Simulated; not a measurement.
# In4O8Cd2, PBE: a self-consistent calculation at fixed positions

Program: an electronic-structure code (development build), plane waves with its own PAW datasets. The cell is strained, with displaced atoms. It was generated, and needn't be a real material.

## Input

Lengths are in Å, energies in eV and positions fractional. Keys for the starting density, mixing and convergence are left out.

```yaml
crystal:
  lattice:
    - [0.01075, 4.676254, 4.655009]
    - [4.640534, -0.000646, 4.666404]
    - [4.672589, 4.719703, -0.0327]
  atoms:
    - { symbol: In, position: [0.590725, 0.661011, 0.599816] }
    - { symbol: In, position: [0.1078, 0.650605, 0.614852] }
    - { symbol: In, position: [0.616412, 0.644098, 0.155139] }
    - { symbol: In, position: [0.612981, 0.114739, 0.589371] }
    - { symbol: O, position: [0.90669, 0.84737, 0.839465] }
    - { symbol: O, position: [0.895769, 0.373802, 0.400419] }
    - { symbol: O, position: [0.872703, 0.88293, 0.326782] }
    - { symbol: O, position: [0.382157, 0.821719, 0.403369] }
    - { symbol: O, position: [0.368353, 0.917154, 0.833244] }
    - { symbol: O, position: [0.393836, 0.376249, 0.367897] }
    - { symbol: O, position: [0.911765, 0.366004, 0.870332] }
    - { symbol: O, position: [0.34877, 0.394238, 0.911929] }
    - { symbol: Cd, position: [0.976664, 0.020855, 0.972818] }
    - { symbol: Cd, position: [0.291377, 0.211187, 0.255821] }
kpoints:
  mp_grid: { grid: [4, 4, 4], shift: [0.0, 0.5, 0.5] }
magnetization:
  spin_polarized: false
scf:
  occupations: { method: fermi_dirac }
  lower_state_search: "off"
hamiltonian:
  pseudopotentials: { kind: paw }
  xc: pbe
basis:
  ecutwfc: 420
```

## Result

- Free energy: -43432.5238 eV per cell, -3102.3231 eV per atom (its zero depends on the PAW datasets)
- Energy extrapolated to zero smearing: -43432.5127 eV per cell
- Valence electrons: 140
- k-points at the start of the run: 32
- Spin: not polarised

Electrons near each atom are the smooth valence density's integral over a sphere (radii in Å: In 1.40, O 0.95, Cd 1.40). The spheres may overlap, only waves up to 11 Å⁻¹ are summed, and the values aren't ionic charges.

| Atom | Electrons |
|---|---|
| In 1 | 11.62 |
| In 2 | 11.59 |
| In 3 | 11.40 |
| In 4 | 11.48 |
| O 5 | 5.67 |
| O 6 | 5.52 |
| O 7 | 5.63 |
| O 8 | 5.84 |
| O 9 | 5.61 |
| O 10 | 5.64 |
| O 11 | 5.60 |
| O 12 | 5.58 |
| Cd 13 | 19.42 |
| Cd 14 | 19.18 |

Long-wave Fourier components of the smooth valence density, as its integral over the cell times exp(-iG·r), in electrons:

| h k l | d, Å | Re | Im |
|---|---|---|---|
| 0 0 1 | 5.440 | -4.00 | -3.15 |
| 0 1 0 | 5.391 | 9.41 | 0.14 |
| 1 1 1 | 5.390 | 4.58 | 7.29 |
| 1 0 0 | 5.373 | -1.47 | -3.60 |
| 1 0 1 | 4.698 | 10.0 | 11.2 |
| 1 1 0 | 4.677 | -2.12 | 0.93 |
| 0 1 1 | 4.651 | -1.79 | -3.47 |
| 0 1 -1 | 3.330 | 26.8 | -7.92 |
| 1 1 2 | 3.320 | 28.2 | 5.99 |
| 1 0 -1 | 3.305 | 28.3 | -9.49 |
| 2 1 1 | 3.299 | 26.6 | 0.53 |
| 1 2 1 | 3.291 | 28.4 | -9.04 |
| 1 -1 0 | 3.290 | 25.7 | 1.36 |
| 1 0 2 | 2.845 | 21.0 | 27.8 |

This state isn't known to be the ground state.
